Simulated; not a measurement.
# YKS2, revPBE: a self-consistent calculation at fixed positions

Program: an electronic-structure code (development build), plane waves with its own PAW datasets. The cell is strained, with displaced atoms. It was generated, and needn't be a real material.

## Input

Lengths are in Å, energies in eV and positions fractional. Keys for the starting density, mixing and convergence are left out.

```yaml
crystal:
  lattice:
    - [4.282457, -0.024697, -0.088914]
    - [-2.162617, 3.461192, -0.075906]
    - [-0.14702, -2.551322, 7.211895]
  atoms:
    - { symbol: "Y", position: [0.495114, 0.967864, 0.481737] }
    - { symbol: K, position: [0.991809, 0.974029, 0.017941] }
    - { symbol: S, position: [0.219972, 0.371293, 0.708069] }
    - { symbol: S, position: [0.730063, 0.542035, 0.320485] }
kpoints:
  mp_grid: { grid: [5, 6, 3], shift: [0.0, 0.5, 0.0] }
magnetization:
  spin_polarized: false
scf:
  occupations: { method: cold, width: 0.1249 }
  lower_state_search: "off"
hamiltonian:
  pseudopotentials: { kind: paw }
  xc: revpbe
basis:
  ecutwfc: 420
```

## Result

- Free energy: -7210.3141 eV per cell, -1802.5785 eV per atom (its zero depends on the PAW datasets)
- Energy extrapolated to zero smearing: -7210.3141 eV per cell
- Valence electrons: 32
- k-points at the start of the run: 45
- Spin: not polarised

Electrons near each atom are the smooth valence density's integral over a sphere (radii in Å: Y 1.40, K 1.40, S 1.32). The spheres may overlap, only waves up to 11 Å⁻¹ are summed, and the values aren't ionic charges.

| Atom | Electrons |
|---|---|
| Y 1 | 8.86 |
| K 2 | 7.86 |
| S 3 | 5.34 |
| S 4 | 5.50 |

Long-wave Fourier components of the smooth valence density, as the integral over the cell of the density times exp(-iG·r), in electrons:

| h k l | d, Å | Re | Im |
|---|---|---|---|
| 0 0 1 | 7.114 | -5.08 | -1.51 |
| 1 -1 0 | 3.605 | 3.12 | 0.00 |
| 0 0 2 | 3.557 | 6.46 | 1.07 |
| 1 0 0 | 3.518 | -0.19 | 0.17 |
| 1 0 -1 | 3.500 | 5.41 | -1.18 |
| 1 -1 1 | 3.460 | 5.00 | -0.27 |
| 0 1 -1 | 3.437 | -1.63 | 0.59 |
| 0 1 0 | 3.210 | 5.84 | 0.59 |
| 1 -1 -1 | 3.017 | 13.7 | -1.53 |
| 0 1 -2 | 2.990 | 14.7 | 4.11 |
| 1 0 1 | 2.893 | 14.6 | 0.76 |
| 1 0 -2 | 2.864 | 2.71 | 3.34 |
| 1 -1 2 | 2.777 | 0.54 | -2.09 |
| 0 1 1 | 2.591 | 3.17 | -0.56 |

This state isn't known to be the ground state.
